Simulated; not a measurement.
# Sb2Na2Ce2O, r2SCAN: a self-consistent calculation at fixed positions

Program: an electronic-structure code (development build), plane waves with its own PAW datasets. The cell is a known structure type with other elements put in, at an estimated volume. It was generated, and needn't be a real material.

## Input

Lengths are in Å, energies in eV and positions fractional. Keys for the starting density, mixing and convergence are left out.

```yaml
crystal:
  lattice:
    - [0.0, 4.449705, 0.0]
    - [4.449705, 0.0, 0.0]
    - [2.224853, 2.224853, -8.871296]
  atoms:
    - { symbol: Sb, position: [0.12149, 0.12149, 0.75702] }
    - { symbol: Sb, position: [0.87851, 0.87851, 0.24298] }
    - { symbol: Na, position: [0.3188, 0.3188, 0.3624] }
    - { symbol: Na, position: [0.6812, 0.6812, 0.6376] }
    - { symbol: Ce, position: [0.5, 0.0, 0.0] }
    - { symbol: Ce, position: [0.0, 0.5, 0.0] }
    - { symbol: O, position: [0.5, 0.5, 0.0] }
kpoints:
  mp_grid: { grid: [4, 4, 2], shift: [0.5, 0.5, 0.5] }
magnetization:
  spin_polarized: false
scf:
  occupations: { method: fermi_dirac }
  lower_state_search: standard
hamiltonian:
  pseudopotentials: { kind: paw }
  xc: r2scan
basis:
  ecutwfc: 500
```

## Result

- Free energy: -29729.7264 eV per cell, -4247.1038 eV per atom (its zero depends on the PAW datasets)
- Energy extrapolated to zero smearing: -29729.5685 eV per cell
- Valence electrons: 78
- k-points at the start of the run: 10
- Spin: not polarised

Electrons near each atom are the smooth valence density's integral over a sphere (radii in Å: Sb 1.40, Na 1.40, Ce 1.40, O 0.95). The spheres may overlap, only waves up to 11 Å⁻¹ are summed, and the values aren't ionic charges.

| Atom | Electrons |
|---|---|
| Sb 1 | 13.31 |
| Sb 2 | 13.31 |
| Na 3 | 8.20 |
| Na 4 | 8.20 |
| Ce 5 | 9.66 |
| Ce 6 | 9.66 |
| O 7 | 5.84 |

Long-wave Fourier components of the smooth valence density, as its integral over the cell times exp(-iG·r), in electrons:

| h k l | d, Å | Re | Im |
|---|---|---|---|
| 0 0 1 | 8.871 | 17.2 | 0.00 |
| 0 0 2 | 4.436 | -5.37 | 0.00 |
| 0 1 0 | 4.316 | 5.08 | 0.00 |
| 0 1 1 | 4.316 | 5.08 | 0.00 |
| 1 0 0 | 4.316 | 5.08 | 0.00 |
| 1 0 1 | 4.316 | 5.08 | 0.00 |
| 0 1 2 | 3.556 | -4.67 | 0.00 |
| 0 1 -1 | 3.556 | -4.67 | 0.00 |
| 1 0 2 | 3.556 | -4.67 | 0.00 |
| 1 0 -1 | 3.556 | -4.67 | 0.00 |
| 1 1 1 | 3.146 | 26.8 | 0.00 |
| 1 -1 0 | 3.146 | 26.8 | 0.00 |
| 1 1 0 | 2.965 | -12.2 | 0.00 |
| 1 1 2 | 2.965 | -12.2 | 0.00 |

This state isn't known to be the ground state.
